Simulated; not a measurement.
# LaRh3Ni, r2SCAN: a self-consistent calculation at fixed positions

Program: an electronic-structure code (development build), plane waves with its own PAW datasets. The cell is disordered. It was generated, and needn't be a real material.

## Input

Lengths are in Å, energies in eV and positions fractional. Keys for the starting density, mixing and convergence are left out.

```yaml
crystal:
  lattice:
    - [3.90603, 0.307671, 0.315105]
    - [-0.078863, 5.414761, 0.597095]
    - [0.162058, 1.19108, 4.340844]
  atoms:
    - { symbol: La, position: [0.296885, 0.737242, 0.519189] }
    - { symbol: Rh, position: [0.243796, 0.337365, 0.141996] }
    - { symbol: Rh, position: [0.859428, 0.907002, 0.024941] }
    - { symbol: Rh, position: [0.710502, 0.15714, 0.478955] }
    - { symbol: Ni, position: [0.787247, 0.379491, 0.829032] }
kpoints:
  mp_grid: { grid: [5, 4, 4], shift: [0.0, 0.5, 0.5] }
magnetization:
  spin_polarized: false
scf:
  occupations: { method: fermi_dirac }
  lower_state_search: "off"
hamiltonian:
  pseudopotentials: { kind: paw }
  xc: r2scan
basis:
  ecutwfc: 500
```

## Result

- Free energy: -31354.7795 eV per cell, -6270.9559 eV per atom (its zero depends on the PAW datasets)
- Energy extrapolated to zero smearing: -31354.6709 eV per cell
- Valence electrons: 80
- k-points at the start of the run: 40
- Spin: not polarised

Electrons near each atom are the smooth valence density's integral over a sphere (radii in Å: La 1.40, Rh 1.40, Ni 1.38). The spheres may overlap, only waves up to 11 Å⁻¹ are summed, and the values aren't ionic charges.

| Atom | Electrons |
|---|---|
| La 1 | 8.44 |
| Rh 2 | 16.46 |
| Rh 3 | 16.31 |
| Rh 4 | 16.52 |
| Ni 5 | 18.02 |

Long-wave Fourier components of the smooth valence density, as its integral over the cell times exp(-iG·r), in electrons:

| h k l | d, Å | Re | Im |
|---|---|---|---|
| 0 1 0 | 5.064 | 0.02 | -20.0 |
| 0 0 1 | 4.160 | 9.48 | 0.18 |
| 0 1 1 | 4.005 | -5.85 | -7.22 |
| 1 0 0 | 3.894 | 7.29 | 18.6 |
| 1 1 0 | 3.125 | 10.0 | 11.7 |
| 1 -1 0 | 3.050 | -6.08 | 6.84 |
| 1 0 1 | 3.023 | -4.59 | 2.86 |
| 1 1 1 | 2.995 | 4.67 | 13.8 |
| 0 1 -1 | 2.761 | -5.38 | 7.08 |
| 1 0 -1 | 2.692 | 26.8 | -0.58 |
| 0 2 1 | 2.627 | 3.72 | 32.5 |
| 1 -1 -1 | 2.625 | 9.61 | 14.6 |
| 0 2 0 | 2.532 | -6.14 | 20.1 |
| 1 -1 1 | 2.323 | 27.1 | -15.7 |

This state isn't known to be the ground state.
